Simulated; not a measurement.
# MnBr2, PBE with spin-orbit coupling: a self-consistent calculation at fixed positions

Program: an electronic-structure code (development build), plane waves with its own PAW datasets. The cell is strained, with displaced atoms. It was generated, and needn't be a real material.

## Input

Lengths are in Å, energies in eV and positions fractional. Keys for the starting density, mixing and convergence are left out.

```yaml
crystal:
  lattice:
    - [3.922254, -0.019585, -0.004416]
    - [-1.978088, 3.300253, 0.039129]
    - [-0.007156, 0.069082, 6.289937]
  atoms:
    - { symbol: Mn, position: [0.999813, 0.98558, 0.999383] }
    - { symbol: Br, position: [0.35117, 0.666566, 0.248916] }
    - { symbol: Br, position: [0.669305, 0.325664, 0.737031] }
kpoints:
  mp_grid: { grid: [5, 6, 3], shift: [0.0, 0.5, 0.5] }
magnetization:
  noncollinear: true
  spin_orbit: true
scf:
  occupations: { method: fermi_dirac }
hamiltonian:
  pseudopotentials: { kind: paw_fr }
  xc: pbe
basis:
  ecutwfc: 420
```

## Result

- Free energy: -9465.6180 eV per cell, -3155.2060 eV per atom (its zero depends on the PAW datasets)
- Energy extrapolated to zero smearing: -9465.5025 eV per cell
- Valence electrons: 29
- k-points at the start of the run: 45
- Spin: spinor wavefunctions, with every site's spin moment under 0.01 μB

Electrons near each atom are the smooth valence density's integral over a sphere (radii in Å: Mn 1.40, Br 1.40). The spheres may overlap, only waves up to 11 Å⁻¹ are summed, and the values aren't ionic charges.

| Atom | Electrons |
|---|---|
| Mn 1 | 13.90 |
| Br 2 | 6.00 |
| Br 3 | 5.99 |

Long-wave Fourier components of the smooth valence density, as its integral over the cell times exp(-iG·r), in electrons:

| h k l | d, Å | Re | Im |
|---|---|---|---|
| 0 0 1 | 6.289 | 13.1 | 0.05 |
| 1 -1 0 | 3.384 | 7.72 | -0.70 |
| 1 0 0 | 3.354 | 7.33 | 0.26 |
| 0 1 0 | 3.290 | 7.69 | 0.91 |
| 0 0 2 | 3.144 | 4.53 | -0.47 |
| 1 -1 -1 | 2.997 | 5.47 | -0.31 |
| 1 0 1 | 2.971 | 5.72 | 0.15 |
| 1 -1 1 | 2.964 | 15.1 | -1.10 |
| 1 0 -1 | 2.948 | 14.9 | -0.52 |
| 0 1 1 | 2.942 | 15.0 | 1.29 |
| 0 1 -1 | 2.889 | 5.56 | 0.98 |
| 1 -1 -2 | 2.319 | 10.1 | -1.10 |
| 1 0 2 | 2.305 | 10.3 | 0.12 |
| 0 1 2 | 2.299 | 9.68 | 0.97 |

A later search on this cell and these settings reached a state 906 meV per atom lower, so the state above isn't the ground state.
